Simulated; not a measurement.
# O3B, r2SCAN: a self-consistent calculation at fixed positions

Program: an electronic-structure code (development build), plane waves with its own PAW datasets. The system is an isolated atom, molecule or cluster in a periodic box.

## Input

Lengths are in Å, energies in eV and positions fractional. Keys for the starting density, mixing and convergence are left out.

```yaml
crystal:
  lattice:
    - [13.107123, 0.0, 0.0]
    - [0.0, 13.107123, 0.0]
    - [0.0, 0.0, 13.107123]
  atoms:
    - { symbol: O, position: [0.591794115, 0.447002615, 0.5] }
    - { symbol: O, position: [0.500020248, 0.605959701, 0.5] }
    - { symbol: O, position: [0.40824638, 0.447002615, 0.5] }
    - { symbol: B, position: [0.5, 0.5, 0.5] }
kpoints:
  mp_grid: { grid: [1, 1, 1], shift: [0.0, 0.0, 0.0] }
magnetization:
  spin_polarized: false
scf:
  occupations: { method: fermi_dirac }
  lower_state_search: "off"
hamiltonian:
  pseudopotentials: { kind: paw }
  xc: r2scan
total_charge: 1
basis:
  ecutwfc: 500
```

## Result

- Free energy: -1842.3624 eV per cell, -460.5906 eV per atom (its zero depends on the PAW datasets)
- Energy extrapolated to zero smearing: -1842.1639 eV per cell
- Valence electrons: 20
- k-points at the start of the run: 1
- Spin: not polarised

Electrons near each atom are the smooth valence density's integral over a sphere (radii in Å: O 0.95, B 1.15). The spheres may overlap, only waves up to 11 Å⁻¹ are summed, and the values aren't ionic charges.

| Atom | Electrons |
|---|---|
| O 1 | 5.35 |
| O 2 | 5.35 |
| O 3 | 5.35 |
| B 4 | 5.07 |

Long-wave Fourier components of the smooth valence density, as its integral over the cell times exp(-iG·r), in electrons:

| h k l | d, Å | Re | Im |
|---|---|---|---|
| 0 0 1 | 13.107 | -19.6 | 0.00 |
| 0 1 0 | 13.107 | -17.7 | -0.21 |
| 1 0 0 | 13.107 | -17.7 | 0.00 |
| 0 1 1 | 9.268 | 17.4 | 0.21 |
| 0 1 -1 | 9.268 | 17.4 | 0.21 |
| 1 0 1 | 9.268 | 17.4 | 0.00 |
| 1 0 -1 | 9.268 | 17.4 | 0.00 |
| 1 1 0 | 9.268 | 15.6 | -0.40 |
| 1 -1 0 | 9.268 | 15.6 | 0.40 |
| 1 1 1 | 7.567 | -15.3 | 0.39 |
| 1 1 -1 | 7.567 | -15.3 | 0.39 |
| 1 -1 1 | 7.567 | -15.3 | -0.39 |
| 1 -1 -1 | 7.567 | -15.3 | -0.39 |
| 0 0 2 | 6.554 | 18.5 | 0.00 |

This state isn't known to be the ground state.
